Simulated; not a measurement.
# Be4Au4Sn4, r2SCAN: a self-consistent calculation at fixed positions

Program: an electronic-structure code (development build), plane waves with its own PAW datasets. The cell is a known structure type with other elements put in, then strained and with its atoms displaced. It was generated, and needn't be a real material.

## Input

Lengths are in Å, energies in eV and positions fractional. Keys for the starting density, mixing and convergence are left out.

```yaml
crystal:
  lattice:
    - [6.646747, -0.000704, 0.06095]
    - [-0.000441, 4.223051, 0.007039]
    - [0.065059, 0.012002, 7.245738]
  atoms:
    - { symbol: Be, position: [0.975353, 0.20907, 0.675424] }
    - { symbol: Be, position: [0.508899, 0.778995, 0.211892] }
    - { symbol: Be, position: [0.498384, 0.208661, 0.802475] }
    - { symbol: Be, position: [0.980955, 0.868581, 0.310971] }
    - { symbol: Au, position: [0.204465, 0.259813, 0.06551] }
    - { symbol: Au, position: [0.30887, 0.866969, 0.574277] }
    - { symbol: Au, position: [0.710115, 0.270193, 0.432592] }
    - { symbol: Au, position: [0.754914, 0.755191, 0.933515] }
    - { symbol: Sn, position: [0.346026, 0.290189, 0.404815] }
    - { symbol: Sn, position: [0.224355, 0.740729, 0.904322] }
    - { symbol: Sn, position: [0.802278, 0.278531, 0.093771] }
    - { symbol: Sn, position: [0.705727, 0.789388, 0.575741] }
kpoints:
  mp_grid: { grid: [3, 4, 3], shift: [0.0, 0.0, 0.0] }
magnetization:
  spin_polarized: false
scf:
  occupations: { method: fermi_dirac }
  lower_state_search: "off"
hamiltonian:
  pseudopotentials: { kind: paw }
  xc: r2scan
basis:
  ecutwfc: 500
```

## Result

- Free energy: -77169.6906 eV per cell, -6430.8075 eV per atom (its zero depends on the PAW datasets)
- Energy extrapolated to zero smearing: -77169.6170 eV per cell
- Valence electrons: 140
- k-points at the start of the run: 19
- Spin: not polarised

Electrons near each atom are the smooth valence density's integral over a sphere (radii in Å: Be 1.31, Au 1.40, Sn 1.40). The spheres may overlap, only waves up to 11 Å⁻¹ are summed, and the values aren't ionic charges.

| Atom | Electrons |
|---|---|
| Be 1 | 1.39 |
| Be 2 | 1.47 |
| Be 3 | 1.48 |
| Be 4 | 1.43 |
| Au 5 | 18.29 |
| Au 6 | 18.47 |
| Au 7 | 18.60 |
| Au 8 | 18.25 |
| Sn 9 | 12.97 |
| Sn 10 | 12.67 |
| Sn 11 | 12.73 |
| Sn 12 | 12.88 |

Long-wave Fourier components of the smooth valence density, as its integral over the cell times exp(-iG·r), in electrons:

| h k l | d, Å | Re | Im |
|---|---|---|---|
| 0 0 1 | 7.245 | -0.66 | -0.51 |
| 1 0 0 | 6.646 | -9.46 | 2.92 |
| 1 0 1 | 4.942 | 26.3 | -3.98 |
| 1 0 -1 | 4.854 | 21.2 | -1.19 |
| 0 1 0 | 4.223 | 6.44 | -3.70 |
| 0 1 1 | 3.654 | -47.4 | 10.9 |
| 0 1 -1 | 3.643 | 29.2 | -5.33 |
| 0 0 2 | 3.622 | 48.9 | 0.57 |
| 1 -1 0 | 3.565 | -0.21 | -2.93 |
| 1 1 0 | 3.564 | -4.98 | -8.25 |
| 2 0 0 | 3.323 | -67.7 | 2.89 |
| 1 1 1 | 3.214 | -9.00 | -3.41 |
| 1 -1 1 | 3.207 | 14.8 | 9.03 |
| 1 0 2 | 3.205 | -10.7 | -1.58 |

This state isn't known to be the ground state.
